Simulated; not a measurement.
# C2Pr2, a composed functional: a self-consistent calculation at fixed positions

Program: an electronic-structure code (development build), plane waves with its own PAW datasets. The cell is a known structure type with other elements put in, at an estimated volume. It was generated, and needn't be a real material.

## Input

Lengths are in Å, energies in eV and positions fractional. Keys for the starting density, mixing and convergence are left out.

```yaml
crystal:
  lattice:
    - [-2.289603, 3.028897, 3.40707]
    - [4.579206, 0.0, 0.0]
    - [2.289603, 3.028897, -3.40707]
  atoms:
    - { symbol: C, position: [0.1269, 0.0, 0.1269] }
    - { symbol: C, position: [0.8731, 0.0, 0.8731] }
    - { symbol: Pr, position: [0.736, 0.236, 0.264] }
    - { symbol: Pr, position: [0.264, 0.764, 0.736] }
kpoints:
  mp_grid: { grid: [4, 5, 4], shift: [0.0, 0.0, 0.0] }
magnetization:
  spin_polarized: false
scf:
  occupations: { method: tetrahedron }
  lower_state_search: "off"
hamiltonian:
  pseudopotentials: { kind: paw }
  xc: { exchange: { rpbe: 0.57, rpw86: 0.43 }, correlation: pbe }
basis:
  ecutwfc: 420
```

## Result

- Free energy: -14435.1519 eV per cell, -3608.7880 eV per atom (its zero depends on the PAW datasets)
- Valence electrons: 34
- k-points at the start of the run: 27
- Spin: not polarised

Electrons near each atom are the smooth valence density's integral over a sphere (radii in Å: C 1.06, Pr 1.40). The spheres may overlap, only waves up to 11 Å⁻¹ are summed, and the values aren't ionic charges.

| Atom | Electrons |
|---|---|
| C 1 | 3.69 |
| C 2 | 3.69 |
| Pr 3 | 10.38 |
| Pr 4 | 10.38 |

Long-wave Fourier components of the smooth valence density, as its integral over the cell times exp(-iG·r), in electrons:

| h k l | d, Å | Re | Im |
|---|---|---|---|
| 0 0 1 | 4.527 | 2.91 | 0.00 |
| 1 0 0 | 4.527 | 2.91 | 0.00 |
| 0 1 0 | 3.801 | 7.15 | 0.00 |
| 1 -1 -1 | 3.801 | 7.15 | 0.00 |
| 0 1 1 | 3.653 | -10.3 | 0.00 |
| 1 -1 0 | 3.653 | -10.3 | 0.00 |
| 1 0 -1 | 3.407 | -7.53 | 0.00 |
| 1 0 1 | 3.029 | 10.9 | 0.00 |
| 0 1 -1 | 2.492 | 10.7 | 0.00 |
| 1 1 0 | 2.492 | 10.7 | 0.00 |
| 1 -1 -2 | 2.492 | 10.7 | 0.00 |
| 2 -1 -1 | 2.492 | 10.7 | 0.00 |
| 0 1 2 | 2.369 | 0.47 | 0.00 |
| 1 1 1 | 2.369 | 0.47 | 0.00 |

This state isn't known to be the ground state.
